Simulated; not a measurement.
# F6Rh2, r2SCAN: a self-consistent calculation at fixed positions

Program: an electronic-structure code (development build), plane waves with its own PAW datasets. The cell is a slab in vacuum. It was generated, and needn't be a real material.

## Input

Lengths are in Å, energies in eV and positions fractional. Keys for the starting density, mixing and convergence are left out.

```yaml
crystal:
  lattice:
    - [4.885859, 0.0, 0.0]
    - [2.530306, -4.251713, 0.0]
    - [0.0, 0.0, 20.34171603]
  atoms:
    - { symbol: F, position: [0.359599, 0.711848, 0.52471737] }
    - { symbol: F, position: [0.719844, 0.978506, 0.52468247] }
    - { symbol: F, position: [0.033645, 0.391579, 0.51871933] }
    - { symbol: F, position: [0.353687, 0.078859, 0.4230737] }
    - { symbol: F, position: [0.051676, 0.712881, 0.41786052] }
    - { symbol: F, position: [0.744244, 0.341338, 0.41977437] }
    - { symbol: Rh, position: [0.687802, 0.689457, 0.58213948] }
    - { symbol: Rh, position: [0.330444, 0.415663, 0.47610645] }
kpoints:
  mp_grid: { grid: [4, 4, 1], shift: [0.5, 0.0, 0.0] }
magnetization:
  spin_polarized: false
scf:
  occupations: { method: fermi_dirac }
  lower_state_search: "off"
hamiltonian:
  pseudopotentials: { kind: paw }
  xc: r2scan
efield:
  axis: 3
  dipole_correction: true
basis:
  ecutwfc: 500
```

## Result

- Free energy: -17677.4964 eV per cell, -2209.6871 eV per atom (its zero depends on the PAW datasets)
- Energy extrapolated to zero smearing: -17677.3746 eV per cell
- Valence electrons: 76
- k-points at the start of the run: 8
- Spin: not polarised

Electrons near each atom are the smooth valence density's integral over a sphere (radii in Å: F 0.96, Rh 1.40). The spheres may overlap, only waves up to 11 Å⁻¹ are summed, and the values aren't ionic charges.

| Atom | Electrons |
|---|---|
| F 1 | 6.82 |
| F 2 | 6.70 |
| F 3 | 6.84 |
| F 4 | 6.61 |
| F 5 | 6.63 |
| F 6 | 6.53 |
| Rh 7 | 16.22 |
| Rh 8 | 17.13 |

Long-wave Fourier components of the smooth valence density, as the integral over the cell of the density times exp(-iG·r), in electrons:

| h k l | d, Å | Re | Im |
|---|---|---|---|
| 0 0 1 | 20.342 | -70.2 | -1.50 |
| 0 0 2 | 10.171 | 54.4 | 2.68 |
| 0 0 3 | 6.781 | -33.5 | -3.14 |
| 0 0 4 | 5.085 | 12.9 | 2.48 |
| 1 1 0 | 4.274 | -11.5 | 4.48 |
| 0 1 0 | 4.252 | -15.3 | 6.49 |
| 1 0 0 | 4.199 | -8.36 | 0.26 |
| 1 1 1 | 4.183 | 16.7 | -10.3 |
| 1 1 -1 | 4.183 | 3.68 | -0.42 |
| 0 1 1 | 4.162 | 6.02 | -5.83 |
| 0 1 -1 | 4.162 | 23.0 | -4.32 |
| 1 0 1 | 4.112 | -0.02 | -1.47 |
| 1 0 -1 | 4.112 | 15.7 | 3.76 |
| 0 0 5 | 4.068 | 2.60 | -0.58 |

This state isn't known to be the ground state.
